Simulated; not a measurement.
# PtCl2Ca2O2, PBE: a self-consistent calculation at fixed positions

Program: an electronic-structure code (development build), plane waves with its own PAW datasets. The cell is a known structure type with other elements put in, at an estimated volume. It was generated, and needn't be a real material.

## Input

Lengths are in Å, energies in eV and positions fractional. Keys for the starting density, mixing and convergence are left out.

```yaml
crystal:
  lattice:
    - [0.0, 3.898518, 0.0]
    - [3.898518, 0.0, 0.0]
    - [1.949259, 1.949259, -7.57535]
  atoms:
    - { symbol: Pt, position: [0.5, 0.5, 0.0] }
    - { symbol: Cl, position: [0.31738, 0.31738, 0.36524] }
    - { symbol: Cl, position: [0.68262, 0.68262, 0.63476] }
    - { symbol: Ca, position: [0.10434, 0.10434, 0.79132] }
    - { symbol: Ca, position: [0.89566, 0.89566, 0.20868] }
    - { symbol: O, position: [0.5, 0.0, 0.0] }
    - { symbol: O, position: [0.0, 0.5, 0.0] }
kpoints:
  mp_grid: { grid: [5, 5, 3], shift: [0.0, 0.0, 0.0] }
magnetization:
  spin_polarized: false
scf:
  occupations: { method: gaussian, width: 0.0248 }
  lower_state_search: "off"
hamiltonian:
  pseudopotentials: { kind: paw }
  xc: pbe
basis:
  ecutwfc: 420
```

## Result

- Free energy: -19457.2529 eV per cell, -2779.6076 eV per atom (its zero depends on the PAW datasets)
- Energy extrapolated to zero smearing: -19457.2522 eV per cell
- Valence electrons: 64
- k-points at the start of the run: 24
- Spin: not polarised

Electrons near each atom are the smooth valence density's integral over a sphere (radii in Å: Pt 1.40, Cl 1.28, Ca 1.40, O 0.95). The spheres may overlap, only waves up to 11 Å⁻¹ are summed, and the values aren't ionic charges.

| Atom | Electrons |
|---|---|
| Pt 1 | 17.73 |
| Cl 2 | 6.26 |
| Cl 3 | 6.26 |
| Ca 4 | 8.44 |
| Ca 5 | 8.44 |
| O 6 | 5.82 |
| O 7 | 5.82 |

Long-wave Fourier components of the smooth valence density, as its integral over the cell times exp(-iG·r), in electrons:

| h k l | d, Å | Re | Im |
|---|---|---|---|
| 0 0 1 | 7.575 | 24.1 | 0.00 |
| 0 0 2 | 3.788 | 10.3 | 0.00 |
| 0 1 0 | 3.776 | -6.20 | 0.00 |
| 0 1 1 | 3.776 | -6.20 | 0.00 |
| 1 0 0 | 3.776 | -6.20 | 0.00 |
| 1 0 1 | 3.776 | -6.20 | 0.00 |
| 0 1 2 | 3.086 | -8.38 | 0.00 |
| 0 1 -1 | 3.086 | -8.38 | 0.00 |
| 1 0 2 | 3.086 | -8.38 | 0.00 |
| 1 0 -1 | 3.086 | -8.38 | 0.00 |
| 1 1 1 | 2.757 | 18.2 | 0.00 |
| 1 -1 0 | 2.757 | 18.2 | 0.00 |
| 1 1 0 | 2.591 | 0.21 | 0.00 |
| 1 1 2 | 2.591 | 0.21 | 0.00 |

This state isn't known to be the ground state.
